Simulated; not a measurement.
# Na15S3Co3O6, a composed functional: a self-consistent calculation at fixed positions

Program: an electronic-structure code (development build), plane waves with its own PAW datasets. The cell is a slab in vacuum. It was generated, and needn't be a real material.

## Input

Lengths are in Å, energies in eV and positions fractional. Keys for the starting density, mixing and convergence are left out.

```yaml
crystal:
  lattice:
    - [4.583804, 0.0, 0.0]
    - [-0.162157, 8.133722, 0.0]
    - [0.0, 0.0, 22.951624]
  atoms:
    - { symbol: Na, position: [0.008402, 0.499039, 0.048113] }
    - { symbol: Na, position: [0.007864, 0.507814, 0.252312] }
    - { symbol: Na, position: [0.032711, 0.521564, 0.456486] }
    - { symbol: S, position: [0.508797, 0.512019, 0.150025] }
    - { symbol: S, position: [0.490234, 0.520853, 0.352939] }
    - { symbol: S, position: [0.504393, 0.53023, 0.557218] }
    - { symbol: Na, position: [0.511242, 0.254792, 0.046798] }
    - { symbol: Na, position: [0.504374, 0.263064, 0.252981] }
    - { symbol: Na, position: [0.510489, 0.28368, 0.452781] }
    - { symbol: Na, position: [0.998094, 0.261537, 0.147804] }
    - { symbol: Na, position: [0.006747, 0.277389, 0.353566] }
    - { symbol: Na, position: [0.010561, 0.284093, 0.556632] }
    - { symbol: Na, position: [0.495204, 0.74566, 0.046131] }
    - { symbol: Na, position: [0.504233, 0.750323, 0.250791] }
    - { symbol: Na, position: [0.528324, 0.768075, 0.455303] }
    - { symbol: Na, position: [0.015394, 0.757173, 0.150091] }
    - { symbol: Na, position: [0.00652, 0.760272, 0.356798] }
    - { symbol: Na, position: [0.029465, 0.758215, 0.555845] }
    - { symbol: Co, position: [0.997901, 0.990252, 0.050417], spin: 3.0 }
    - { symbol: Co, position: [0.010002, 0.006177, 0.252167], spin: 3.0 }
    - { symbol: Co, position: [0.026357, 0.018547, 0.454459], spin: -3.0 }
    - { symbol: O, position: [0.001657, 0.212405, 0.053239] }
    - { symbol: O, position: [0.997455, 0.229205, 0.2527] }
    - { symbol: O, position: [0.015976, 0.248596, 0.456816] }
    - { symbol: O, position: [0.983161, 0.780445, 0.048099] }
    - { symbol: O, position: [0.007684, 0.797708, 0.252287] }
    - { symbol: O, position: [0.006712, 0.80832, 0.457843] }
kpoints:
  mp_grid: { grid: [4, 3, 1], shift: [0.0, 0.5, 0.0] }
magnetization:
  spin_polarized: true
scf:
  occupations: { method: fermi_dirac }
hamiltonian:
  pseudopotentials: { kind: paw }
  xc: { exchange: rpbe, correlation: pbe }
basis:
  ecutwfc: 420
```

## Result

- Free energy: -43873.6920 eV per cell, -1624.9516 eV per atom (its zero depends on the PAW datasets)
- Energy extrapolated to zero smearing: -43873.6283 eV per cell
- Valence electrons: 240
- k-points at the start of the run: 7
- Spin: collinear

Electrons near each atom are the smooth valence density's integral over a sphere (radii in Å: Na 1.40, S 1.32, Co 1.39, O 0.95). The spheres may overlap, only waves up to 11 Å⁻¹ are summed, and the values aren't ionic charges. The spin moments are the program's own, from other spheres that don't overlap.

| Atom | Electrons | Spin moment, μB |
|---|---|---|
| Na 1 | 8.32 | 0.01 |
| Na 2 | 8.34 | 0.00 |
| Na 3 | 8.37 | 0.00 |
| S 4 | 5.25 | 0.00 |
| S 5 | 5.27 | 0.00 |
| S 6 | 5.21 | 0.00 |
| Na 7 | 8.32 | 0.00 |
| Na 8 | 8.36 | 0.00 |
| Na 9 | 8.37 | 0.00 |
| Na 10 | 8.37 | 0.00 |
| Na 11 | 8.34 | 0.00 |
| Na 12 | 8.24 | 0.00 |
| Na 13 | 8.34 | 0.00 |
| Na 14 | 8.36 | 0.00 |
| Na 15 | 8.38 | 0.00 |
| Na 16 | 8.33 | 0.00 |
| Na 17 | 8.32 | 0.00 |
| Na 18 | 8.27 | 0.00 |
| Co 19 | 17.30 | 1.70 |
| Co 20 | 17.36 | 1.62 |
| Co 21 | 17.18 | -1.61 |
| O 22 | 5.66 | 0.13 |
| O 23 | 5.67 | 0.13 |
| O 24 | 5.65 | -0.13 |
| O 25 | 5.71 | 0.15 |
| O 26 | 5.74 | 0.15 |
| O 27 | 5.73 | -0.15 |

Long-wave Fourier components of the smooth valence density, as its integral over the cell times exp(-iG·r), in electrons:

| h k l | d, Å | Re | Im |
|---|---|---|---|
| 0 0 1 | 22.952 | -24.0 | -118 |
| 0 0 2 | 11.476 | 41.0 | -15.7 |
| 0 1 0 | 8.134 | 9.37 | 2.11 |
| 0 1 1 | 7.667 | 7.33 | -7.78 |
| 0 1 -1 | 7.667 | 7.79 | 8.58 |
| 0 0 3 | 7.651 | -12.6 | -25.3 |
| 0 1 2 | 6.636 | 5.72 | 4.63 |
| 0 1 -2 | 6.636 | 2.58 | -1.69 |
| 0 0 4 | 5.738 | 57.6 | -23.9 |
| 0 1 3 | 5.573 | 1.59 | -6.80 |
| 0 1 -3 | 5.573 | 3.11 | 7.55 |
| 0 1 4 | 4.689 | 23.8 | 4.51 |
| 0 1 -4 | 4.689 | 20.8 | -4.13 |
| 0 0 5 | 4.590 | -3.70 | -86.2 |

This state isn't known to be the ground state.
